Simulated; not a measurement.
# Sb2Cd2Br2S4, a composed functional: a self-consistent calculation at fixed positions

Program: an electronic-structure code (development build), plane waves with its own PAW datasets. The cell is strained, with displaced atoms. It was generated, and needn't be a real material.

## Input

Lengths are in Å, energies in eV and positions fractional. Keys for the starting density, mixing and convergence are left out.

```yaml
crystal:
  lattice:
    - [-0.066084, 4.046401, 0.036116]
    - [6.59119, -2.13195, -0.048931]
    - [0.235827, -0.09189, -9.563837]
  atoms:
    - { symbol: Sb, position: [0.308723, 0.592687, 0.322484] }
    - { symbol: Sb, position: [0.727547, 0.443435, 0.682962] }
    - { symbol: Cd, position: [0.033624, 0.984401, 0.992962] }
    - { symbol: Cd, position: [0.014684, 0.984023, 0.477711] }
    - { symbol: Br, position: [0.337065, 0.705448, 0.931633] }
    - { symbol: Br, position: [0.613383, 0.272723, 0.079678] }
    - { symbol: S, position: [0.325086, 0.697676, 0.544992] }
    - { symbol: S, position: [0.633254, 0.300296, 0.465911] }
    - { symbol: S, position: [0.887389, 0.803154, 0.278903] }
    - { symbol: S, position: [0.053039, 0.149529, 0.727482] }
kpoints:
  mp_grid: { grid: [5, 3, 2], shift: [0.0, 0.5, 0.0] }
magnetization:
  spin_polarized: false
scf:
  occupations: { method: fermi_dirac }
  lower_state_search: "off"
hamiltonian:
  pseudopotentials: { kind: paw }
  xc: { exchange: r2scan, correlation: pbe }
basis:
  ecutwfc: 500
```

## Result

- Free energy: -38746.6609 eV per cell, -3874.6661 eV per atom (its zero depends on the PAW datasets)
- Energy extrapolated to zero smearing: -38746.6608 eV per cell
- Valence electrons: 108
- k-points at the start of the run: 16
- Spin: not polarised

Electrons near each atom are the smooth valence density's integral over a sphere (radii in Å: Sb 1.40, Cd 1.40, Br 1.40, S 1.32). The spheres may overlap, only waves up to 11 Å⁻¹ are summed, and the values aren't ionic charges.

| Atom | Electrons |
|---|---|
| Sb 1 | 13.13 |
| Sb 2 | 12.89 |
| Cd 3 | 18.48 |
| Cd 4 | 18.74 |
| Br 5 | 6.11 |
| Br 6 | 6.09 |
| S 7 | 5.52 |
| S 8 | 5.44 |
| S 9 | 5.60 |
| S 10 | 5.24 |

Long-wave Fourier components of the smooth valence density, as the integral over the cell of the density times exp(-iG·r), in electrons:

| h k l | d, Å | Re | Im |
|---|---|---|---|
| 0 0 1 | 9.562 | -12.6 | -1.59 |
| 0 1 0 | 6.553 | 11.9 | 6.54 |
| 0 1 1 | 5.480 | 20.7 | -3.36 |
| 0 1 -1 | 5.334 | -1.71 | 0.57 |
| 0 0 2 | 4.781 | 23.2 | 5.99 |
| 0 1 2 | 3.916 | 22.5 | 7.26 |
| 1 -1 0 | 3.900 | 22.2 | -8.41 |
| 1 0 0 | 3.830 | 21.9 | -4.22 |
| 0 1 -2 | 3.810 | 48.2 | -3.88 |
| 1 -1 -1 | 3.644 | -9.61 | 0.27 |
| 1 -1 1 | 3.579 | 10.2 | -3.65 |
| 1 0 -1 | 3.566 | 10.6 | -3.98 |
| 1 0 1 | 3.545 | -9.79 | -0.60 |
| 0 2 0 | 3.276 | 24.4 | 1.19 |

This state isn't known to be the ground state.
